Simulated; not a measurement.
# Ag2Bi2Se4Tl, a composed functional: a self-consistent calculation at fixed positions

Program: an electronic-structure code (development build), plane waves with its own PAW datasets. The cell is a crystal's, with a point defect. It was generated, and needn't be a real material.

## Input

Lengths are in Å, energies in eV and positions fractional. Keys for the starting density, mixing and convergence are left out.

```yaml
crystal:
  lattice:
    - [2.628878, -6.02261, -3.712668]
    - [-0.000442, 2.294199, -3.745564]
    - [6.118833, 4.145519, -0.023492]
  atoms:
    - { symbol: Ag, position: [0.000727, 0.987149, 0.967243] }
    - { symbol: Ag, position: [0.518283, 0.479486, 0.001672] }
    - { symbol: Bi, position: [0.242243, 0.277738, 0.495376] }
    - { symbol: Bi, position: [0.768784, 0.769966, 0.474087] }
    - { symbol: Se, position: [0.137699, 0.622586, 0.792352] }
    - { symbol: Se, position: [0.6364, 0.118291, 0.765367] }
    - { symbol: Se, position: [0.346205, 0.858705, 0.208961] }
    - { symbol: Se, position: [0.886154, 0.378363, 0.238248] }
    - { symbol: Tl, position: [0.692349, 0.995923, 0.099178] }
kpoints:
  mp_grid: { grid: [3, 4, 3], shift: [0.0, 0.0, 0.5] }
magnetization:
  spin_polarized: false
scf:
  occupations: { method: gaussian, width: 0.125 }
  lower_state_search: "off"
hamiltonian:
  pseudopotentials: { kind: paw }
  xc: { exchange: { rpbe: 0.39, slater: 0.61 }, correlation: pbe }
basis:
  ecutwfc: 420
```

## Result

- Free energy: -72057.2590 eV per cell, -8006.3621 eV per atom (its zero depends on the PAW datasets)
- Energy extrapolated to zero smearing: -72057.2465 eV per cell
- Valence electrons: 145
- k-points at the start of the run: 19
- Spin: not polarised

Electrons near each atom are the smooth valence density's integral over a sphere (radii in Å: Ag 1.40, Bi 1.40, Se 1.40, Tl 1.40). The spheres may overlap, only waves up to 11 Å⁻¹ are summed, and the values aren't ionic charges.

| Atom | Electrons |
|---|---|
| Ag 1 | 17.99 |
| Ag 2 | 18.14 |
| Bi 3 | 12.57 |
| Bi 4 | 12.74 |
| Se 5 | 14.81 |
| Se 6 | 15.05 |
| Se 7 | 14.80 |
| Se 8 | 14.98 |
| Tl 9 | 11.94 |

Long-wave Fourier components of the smooth valence density, as its integral over the cell times exp(-iG·r), in electrons:

| h k l | d, Å | Re | Im |
|---|---|---|---|
| 1 0 0 | 7.443 | 0.94 | 9.98 |
| 0 0 1 | 6.963 | 28.1 | -5.72 |
| 1 0 -1 | 5.566 | -10.1 | 3.59 |
| 1 0 1 | 4.710 | 0.06 | 7.60 |
| 0 1 0 | 4.190 | 7.75 | 0.99 |
| 0 1 1 | 4.188 | 9.53 | 2.51 |
| 1 1 0 | 3.736 | 10.3 | 13.1 |
| 1 -1 -1 | 3.726 | -3.41 | -2.87 |
| 2 0 0 | 3.721 | -2.95 | -8.30 |
| 1 1 1 | 3.578 | 2.33 | 9.68 |
| 1 -1 0 | 3.573 | -4.60 | 7.27 |
| 2 0 -1 | 3.535 | -4.23 | -16.2 |
| 0 0 2 | 3.482 | 2.67 | 1.85 |
| 1 0 -2 | 3.376 | -6.19 | -9.91 |

This state isn't known to be the ground state.
